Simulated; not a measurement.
# Si4Er4Al2, PBE: a self-consistent calculation at fixed positions

Program: an electronic-structure code (development build), plane waves with its own PAW datasets. The cell is strained, with displaced atoms. It was generated, and needn't be a real material.

## Input

Lengths are in Å, energies in eV and positions fractional. Keys for the starting density, mixing and convergence are left out.

```yaml
crystal:
  lattice:
    - [0.02687, 5.685584, 4.047925]
    - [4.241529, -2.815589, 2.013744]
    - [4.227019, 2.824805, -1.969748]
  atoms:
    - { symbol: Si, position: [0.380652, 0.084248, 0.862991] }
    - { symbol: Si, position: [0.885964, 0.57825, 0.448892] }
    - { symbol: Si, position: [0.142602, 0.469861, 0.557049] }
    - { symbol: Si, position: [0.634427, 0.901277, 0.122494] }
    - { symbol: Er, position: [0.285295, 0.978521, 0.483319] }
    - { symbol: Er, position: [0.751067, 0.459668, 0.991631] }
    - { symbol: Er, position: [0.246481, 0.543386, 0.999101] }
    - { symbol: Er, position: [0.763318, 0.059077, 0.520341] }
    - { symbol: Al, position: [0.030917, 0.050697, 0.026572] }
    - { symbol: Al, position: [0.481981, 0.498554, 0.51703] }
kpoints:
  mp_grid: { grid: [3, 4, 4], shift: [0.5, 0.5, 0.0] }
magnetization:
  spin_polarized: false
scf:
  occupations: { method: fermi_dirac }
  lower_state_search: "off"
hamiltonian:
  pseudopotentials: { kind: paw }
  xc: pbe
basis:
  ecutwfc: 420
```

## Result

- Free energy: -51965.4229 eV per cell, -5196.5423 eV per atom (its zero depends on the PAW datasets)
- Energy extrapolated to zero smearing: -51964.3714 eV per cell
- Valence electrons: 110
- k-points at the start of the run: 24
- Spin: not polarised

Electrons near each atom are the smooth valence density's integral over a sphere (radii in Å: Si 1.40, Er 1.40, Al 1.40). The spheres may overlap, only waves up to 11 Å⁻¹ are summed, and the values aren't ionic charges.

| Atom | Electrons |
|---|---|
| Si 1 | 3.65 |
| Si 2 | 3.62 |
| Si 3 | 3.78 |
| Si 4 | 3.42 |
| Er 5 | 20.26 |
| Er 6 | 20.09 |
| Er 7 | 20.19 |
| Er 8 | 20.15 |
| Al 9 | 2.22 |
| Al 10 | 2.39 |

Long-wave Fourier components of the smooth valence density, as its integral over the cell times exp(-iG·r), in electrons:

| h k l | d, Å | Re | Im |
|---|---|---|---|
| 1 0 0 | 6.586 | -2.22 | -0.47 |
| 0 1 0 | 5.182 | -0.76 | -3.54 |
| 0 0 1 | 5.146 | -1.24 | 1.67 |
| 1 0 1 | 4.712 | -0.64 | -0.10 |
| 1 -1 0 | 4.703 | -21.3 | 0.60 |
| 0 1 1 | 4.234 | -54.7 | 2.40 |
| 1 1 0 | 3.643 | 9.13 | -1.27 |
| 1 0 -1 | 3.614 | 2.56 | -0.06 |
| 1 1 1 | 3.577 | -0.13 | 1.52 |
| 1 -1 -1 | 3.546 | 3.64 | 0.50 |
| 1 -1 1 | 3.402 | 0.71 | -0.75 |
| 2 0 0 | 3.293 | -58.7 | 8.67 |
| 0 1 -1 | 3.258 | -55.7 | 4.05 |
| 2 0 1 | 3.187 | -2.72 | -11.4 |

This state isn't known to be the ground state.
